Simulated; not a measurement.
# ClCo, a composed functional: a self-consistent calculation at fixed positions

Program: an electronic-structure code (development build), plane waves with its own PAW datasets. The cell is a known structure type with other elements put in, at an estimated volume. It was generated, and needn't be a real material.

## Input

Lengths are in Å, energies in eV and positions fractional. Keys for the starting density, mixing and convergence are left out.

```yaml
crystal:
  lattice:
    - [3.6459783, 0.0, 0.0]
    - [0.0, 3.6459783, 0.0]
    - [0.0, 0.0, 3.6459783]
  atoms:
    - { symbol: Cl, position: [0.5, 0.5, 0.5], spin: 0.0 }
    - { symbol: Co, position: [0.0, 0.0, 0.0], spin: 3.0 }
kpoints:
  mp_grid: { grid: [3, 3, 3], shift: [0, 0, 0] }
magnetization:
  spin_polarized: true
scf:
  occupations: { method: fermi_dirac, width: 0.0443 }
hamiltonian:
  pseudopotentials: { kind: paw }
  xc:
    exchange: pbe
    correlation: pbe
    exx: { coeff: 0.294, omega: 0.252 }
basis:
  ecutwfc: 420
```

## Result

The hybrid ran on the mesh above. Its free energy and density were then corrected to a 5×5×5 mesh, by adding the change that a PBE run showed between the two meshes.

- Free energy: -6204.1660 eV per cell, -3102.0830 eV per atom (its zero depends on the PAW datasets)
- Valence electrons: 24
- Spin: collinear
- Total spin moment of the cell: about 2.1 μB

Electrons near each atom are the smooth valence density's integral over a sphere (radii in Å: Cl 1.28, Co 1.39). The spheres may overlap, only waves up to 11 Å⁻¹ are summed, and the values aren't ionic charges. The spin moments are the program's own, from other spheres that don't overlap.

| Atom | Electrons | Spin moment, μB |
|---|---|---|
| Cl 1 | 6.14 | 0.01 |
| Co 2 | 15.58 | 2.03 |

Long-wave Fourier components of the smooth valence density, as its integral over the cell times exp(-iG·r), in electrons:

| h k l | d, Å | Re | Im |
|---|---|---|---|
| 0 0 1 | 3.646 | 9.17 | 0.00 |
| 0 1 0 | 3.646 | 9.17 | 0.00 |
| 1 0 0 | 3.646 | 9.17 | 0.00 |
| 0 1 1 | 2.578 | 14.4 | 0.00 |
| 0 1 -1 | 2.578 | 14.3 | 0.00 |
| 1 0 1 | 2.578 | 14.4 | 0.00 |
| 1 0 -1 | 2.578 | 14.3 | 0.00 |
| 1 1 0 | 2.578 | 14.3 | 0.00 |
| 1 -1 0 | 2.578 | 14.4 | 0.00 |
| 1 1 1 | 2.105 | 8.61 | 0.00 |
| 1 1 -1 | 2.105 | 8.66 | 0.00 |
| 1 -1 1 | 2.105 | 8.60 | 0.00 |
| 1 -1 -1 | 2.105 | 8.60 | 0.00 |
| 0 0 2 | 1.823 | 10.0 | 0.00 |

This state isn't known to be the ground state.
